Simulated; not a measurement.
# CaPb3, PBE with spin-orbit coupling: a self-consistent calculation at fixed positions

Program: an electronic-structure code (development build), plane waves with its own PAW datasets. The cell is strained, with displaced atoms. It was generated, and needn't be a real material.

## Input

Lengths are in Å, energies in eV and positions fractional. Keys for the starting density, mixing and convergence are left out.

```yaml
crystal:
  lattice:
    - [4.915421, -0.01762, 0.036637]
    - [-0.01762, 4.839498, -0.010289]
    - [0.036637, -0.010289, 4.944793]
  atoms:
    - { symbol: Ca, position: [0.014024, 0.005048, 0.001546] }
    - { symbol: Pb, position: [0.99155, 0.503831, 0.515061] }
    - { symbol: Pb, position: [0.502012, 0.982553, 0.500196] }
    - { symbol: Pb, position: [0.510542, 0.48831, 0.996947] }
kpoints:
  mp_grid: { grid: [4, 4, 4], shift: [0.5, 0.5, 0.0] }
magnetization:
  noncollinear: true
  spin_orbit: true
scf:
  occupations: { method: fermi_dirac }
hamiltonian:
  pseudopotentials: { kind: paw_fr }
  xc: pbe
basis:
  ecutwfc: 420
```

## Result

- Free energy: -37653.5510 eV per cell, -9413.3878 eV per atom (its zero depends on the PAW datasets)
- Energy extrapolated to zero smearing: -37653.5150 eV per cell
- Valence electrons: 52
- k-points at the start of the run: 32
- Spin: spinor wavefunctions, with every site's spin moment under 0.01 μB

Electrons near each atom are the smooth valence density's integral over a sphere (radii in Å: Ca 1.40, Pb 1.40). The spheres may overlap, only waves up to 11 Å⁻¹ are summed, and the values aren't ionic charges.

| Atom | Electrons |
|---|---|
| Ca 1 | 8.41 |
| Pb 2 | 12.07 |
| Pb 3 | 12.06 |
| Pb 4 | 12.07 |

Long-wave Fourier components of the smooth valence density, as its integral over the cell times exp(-iG·r), in electrons:

| h k l | d, Å | Re | Im |
|---|---|---|---|
| 0 0 1 | 4.944 | -3.13 | 1.17 |
| 1 0 0 | 4.915 | -3.20 | 0.75 |
| 0 1 0 | 4.839 | -3.19 | 0.40 |
| 1 0 1 | 3.512 | -2.47 | 0.04 |
| 0 1 -1 | 3.466 | -2.38 | -0.95 |
| 1 -1 0 | 3.461 | -2.43 | -1.16 |
| 1 0 -1 | 3.460 | -2.32 | -1.12 |
| 0 1 1 | 3.451 | -2.40 | -2.99 |
| 1 1 0 | 3.436 | -2.41 | -1.75 |
| 1 -1 1 | 2.853 | 26.5 | -2.20 |
| 1 1 1 | 2.832 | 26.2 | -0.29 |
| 1 -1 -1 | 2.818 | 25.9 | -1.00 |
| 1 1 -1 | 2.812 | 26.0 | 0.88 |
| 0 0 2 | 2.472 | 22.3 | -0.97 |

This state isn't known to be the ground state.
